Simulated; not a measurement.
# Co5YHg6Sc2, a composed functional: a self-consistent calculation at fixed positions

Program: an electronic-structure code (development build), plane waves with its own PAW datasets. The cell is a stack of two films. It was generated, and needn't be a real material.

## Input

Lengths are in Å, energies in eV and positions fractional. Keys for the starting density, mixing and convergence are left out.

```yaml
crystal:
  lattice:
    - [5.759105, -0.281933, -0.086938]
    - [-2.635389, -4.669751, -0.017242]
    - [-0.152376, 0.122869, 10.421128]
  atoms:
    - { symbol: Co, position: [0.249949, 0.28493, 0.07752] }
    - { symbol: Co, position: [0.909987, 0.621427, 0.076514] }
    - { symbol: "Y", position: [0.591848, 0.959082, 0.080528] }
    - { symbol: Co, position: [0.580266, 0.454664, 0.233846] }
    - { symbol: Co, position: [0.074979, 0.459616, 0.236859] }
    - { symbol: Co, position: [0.094692, 0.972298, 0.227003] }
    - { symbol: Hg, position: [0.981847, 0.063349, 0.80861] }
    - { symbol: Hg, position: [0.14204, 0.367213, 0.503476] }
    - { symbol: Hg, position: [0.474148, 0.554936, 0.810892] }
    - { symbol: Hg, position: [0.647605, 0.379151, 0.511374] }
    - { symbol: Hg, position: [0.477277, 0.031285, 0.809515] }
    - { symbol: Hg, position: [0.140585, 0.889026, 0.502438] }
    - { symbol: Sc, position: [0.967654, 0.539689, 0.81035] }
    - { symbol: Sc, position: [0.649258, 0.895013, 0.507022] }
kpoints:
  mp_grid: { grid: [4, 4, 2], shift: [0.0, 0.0, 0.0] }
magnetization:
  spin_polarized: false
scf:
  occupations: { method: fermi_dirac }
  lower_state_search: "off"
hamiltonian:
  pseudopotentials: { kind: paw }
  xc: { exchange: rpw86, correlation: none }
basis:
  ecutwfc: 420
```

## Result

- Free energy: -116243.6773 eV per cell, -8303.1198 eV per atom (its zero depends on the PAW datasets)
- Energy extrapolated to zero smearing: -116243.2706 eV per cell
- Valence electrons: 238
- k-points at the start of the run: 20
- Spin: not polarised

Electrons near each atom are the smooth valence density's integral over a sphere (radii in Å: Co 1.39, Y 1.40, Hg 1.40, Sc 1.40). The spheres may overlap, only waves up to 11 Å⁻¹ are summed, and the values aren't ionic charges.

| Atom | Electrons |
|---|---|
| Co 1 | 16.57 |
| Co 2 | 16.58 |
| Y 3 | 8.77 |
| Co 4 | 16.37 |
| Co 5 | 16.44 |
| Co 6 | 16.55 |
| Hg 7 | 18.79 |
| Hg 8 | 18.80 |
| Hg 9 | 18.81 |
| Hg 10 | 18.79 |
| Hg 11 | 18.87 |
| Hg 12 | 18.79 |
| Sc 13 | 9.65 |
| Sc 14 | 9.60 |

Long-wave Fourier components of the smooth valence density, as its integral over the cell times exp(-iG·r), in electrons:

| h k l | d, Å | Re | Im |
|---|---|---|---|
| 0 0 1 | 10.416 | 0.75 | -4.05 |
| 0 0 2 | 5.208 | -7.23 | -5.93 |
| 1 0 0 | 5.151 | 16.9 | -17.7 |
| 0 1 0 | 4.792 | -16.8 | -17.3 |
| 1 -1 0 | 4.720 | 22.0 | -17.8 |
| 1 0 -1 | 4.687 | 6.82 | 24.3 |
| 1 0 1 | 4.551 | -10.1 | -21.2 |
| 0 1 -1 | 4.391 | 3.31 | -18.6 |
| 1 -1 -1 | 4.319 | 26.6 | 10.8 |
| 0 1 1 | 4.317 | -4.52 | 27.4 |
| 1 -1 1 | 4.280 | -10.4 | -4.15 |
| 1 0 -2 | 3.732 | 4.93 | 13.2 |
| 1 0 2 | 3.596 | 0.70 | -10.6 |
| 0 1 -2 | 3.566 | 3.27 | -13.3 |

This state isn't known to be the ground state.
